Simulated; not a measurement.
# ScRu2Si2, PBE: a self-consistent calculation at fixed positions

Program: an electronic-structure code (development build), plane waves with its own PAW datasets. The cell is a known structure type with other elements put in, then strained and with its atoms displaced. It was generated, and needn't be a real material.

## Input

Lengths are in Å, energies in eV and positions fractional. Keys for the starting density, mixing and convergence are left out.

```yaml
crystal:
  lattice:
    - [-0.043766, 3.659006, -0.033518]
    - [3.776738, -0.043766, 0.053732]
    - [1.797876, 1.850419, -4.70919]
  atoms:
    - { symbol: Sc, position: [0.002212, 0.99673, 0.014978] }
    - { symbol: Ru, position: [0.71365, 0.273418, 0.498885] }
    - { symbol: Ru, position: [0.297741, 0.733663, 0.502898] }
    - { symbol: Si, position: [0.366389, 0.374313, 0.209911] }
    - { symbol: Si, position: [0.577297, 0.577947, 0.758804] }
kpoints:
  mp_grid: { grid: [5, 5, 4], shift: [0.0, 0.5, 0.5] }
magnetization:
  spin_polarized: false
scf:
  occupations: { method: fermi_dirac }
  lower_state_search: "off"
hamiltonian:
  pseudopotentials: { kind: paw }
  xc: pbe
basis:
  ecutwfc: 420
```

## Result

- Free energy: -15163.9298 eV per cell, -3032.7860 eV per atom (its zero depends on the PAW datasets)
- Energy extrapolated to zero smearing: -15163.8752 eV per cell
- Valence electrons: 51
- k-points at the start of the run: 50
- Spin: not polarised

Electrons near each atom are the smooth valence density's integral over a sphere (radii in Å: Sc 1.40, Ru 1.40, Si 1.40). The spheres may overlap, only waves up to 11 Å⁻¹ are summed, and the values aren't ionic charges.

| Atom | Electrons |
|---|---|
| Sc 1 | 9.81 |
| Ru 2 | 16.21 |
| Ru 3 | 16.22 |
| Si 4 | 4.60 |
| Si 5 | 5.72 |

Long-wave Fourier components of the smooth valence density, as its integral over the cell times exp(-iG·r), in electrons:

| h k l | d, Å | Re | Im |
|---|---|---|---|
| 0 0 1 | 4.717 | -16.7 | -0.56 |
| 0 1 0 | 3.540 | 1.78 | -0.19 |
| 0 1 1 | 3.471 | 7.37 | -1.19 |
| 1 0 1 | 3.431 | 10.8 | -1.68 |
| 1 0 0 | 3.390 | -1.02 | -0.33 |
| 1 -1 0 | 2.658 | -8.66 | 0.08 |
| 1 1 1 | 2.597 | -9.78 | 1.26 |
| 0 1 -1 | 2.451 | 7.88 | 0.59 |
| 1 0 2 | 2.406 | 1.15 | -0.57 |
| 0 1 2 | 2.383 | 4.00 | -0.56 |
| 1 0 -1 | 2.364 | 9.13 | 0.35 |
| 0 0 2 | 2.359 | 18.8 | -1.31 |
| 1 -1 1 | 2.349 | 18.6 | -0.89 |
| 1 -1 -1 | 2.284 | 18.1 | 0.16 |

This state isn't known to be the ground state.
